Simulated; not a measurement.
# Os4Sb4Te4, PBE: a self-consistent calculation at fixed positions

Program: an electronic-structure code (development build), plane waves with its own PAW datasets. The cell is a known structure type with other elements put in, at an estimated volume. It was generated, and needn't be a real material.

## Input

Lengths are in Å, energies in eV and positions fractional. Keys for the starting density, mixing and convergence are left out.

```yaml
crystal:
  lattice:
    - [6.503327, 0.0, 0.0]
    - [0.0, 6.503327, 0.0]
    - [0.0, 0.0, 6.503327]
  atoms:
    - { symbol: Os, position: [0.99802, 0.99802, 0.99802] }
    - { symbol: Os, position: [0.50198, 0.00198, 0.49802] }
    - { symbol: Os, position: [0.49802, 0.50198, 0.00198] }
    - { symbol: Os, position: [0.00198, 0.49802, 0.50198] }
    - { symbol: Sb, position: [0.62709, 0.62709, 0.62709] }
    - { symbol: Sb, position: [0.87291, 0.37291, 0.12709] }
    - { symbol: Sb, position: [0.12709, 0.87291, 0.37291] }
    - { symbol: Sb, position: [0.37291, 0.12709, 0.87291] }
    - { symbol: Te, position: [0.37278, 0.37278, 0.37278] }
    - { symbol: Te, position: [0.12722, 0.62722, 0.87278] }
    - { symbol: Te, position: [0.87278, 0.12722, 0.62722] }
    - { symbol: Te, position: [0.62722, 0.87278, 0.12722] }
kpoints:
  mp_grid: { grid: [3, 3, 3], shift: [0.0, 0.0, 0.0] }
magnetization:
  spin_polarized: false
scf:
  occupations: { method: fermi_dirac }
  lower_state_search: "off"
hamiltonian:
  pseudopotentials: { kind: paw }
  xc: pbe
basis:
  ecutwfc: 420
```

## Result

- Free energy: -99394.3817 eV per cell, -8282.8651 eV per atom (its zero depends on the PAW datasets)
- Energy extrapolated to zero smearing: -99394.1575 eV per cell
- Valence electrons: 188
- k-points at the start of the run: 4
- Spin: not polarised

Electrons near each atom are the smooth valence density's integral over a sphere (radii in Å: Os 1.40, Sb 1.40, Te 1.40). The spheres may overlap, only waves up to 11 Å⁻¹ are summed, and the values aren't ionic charges.

| Atom | Electrons |
|---|---|
| Os 1 | 14.91 |
| Os 2 | 14.91 |
| Os 3 | 14.91 |
| Os 4 | 14.91 |
| Sb 5 | 13.17 |
| Sb 6 | 13.17 |
| Sb 7 | 13.17 |
| Sb 8 | 13.17 |
| Te 9 | 14.21 |
| Te 10 | 14.21 |
| Te 11 | 14.21 |
| Te 12 | 14.21 |

Long-wave Fourier components of the smooth valence density, as its integral over the cell times exp(-iG·r), in electrons:

| h k l | d, Å | Re | Im |
|---|---|---|---|
| 0 1 1 | 4.598 | 0.00 | 2.08 |
| 0 1 -1 | 4.598 | 0.00 | 2.08 |
| 1 0 1 | 4.598 | 0.00 | 2.08 |
| 1 0 -1 | 4.598 | 0.00 | -2.08 |
| 1 1 0 | 4.598 | 0.00 | 2.08 |
| 1 -1 0 | 4.598 | 0.00 | 2.08 |
| 1 1 1 | 3.755 | 15.1 | 1.03 |
| 1 1 -1 | 3.755 | 15.1 | -1.03 |
| 1 -1 1 | 3.755 | 15.1 | -1.03 |
| 1 -1 -1 | 3.755 | 15.1 | 1.03 |
| 0 0 2 | 3.252 | 37.4 | 0.00 |
| 0 2 0 | 3.252 | 37.4 | 0.00 |
| 2 0 0 | 3.252 | 37.4 | 0.00 |
| 0 1 2 | 2.908 | 0.00 | -0.49 |

This state isn't known to be the ground state.
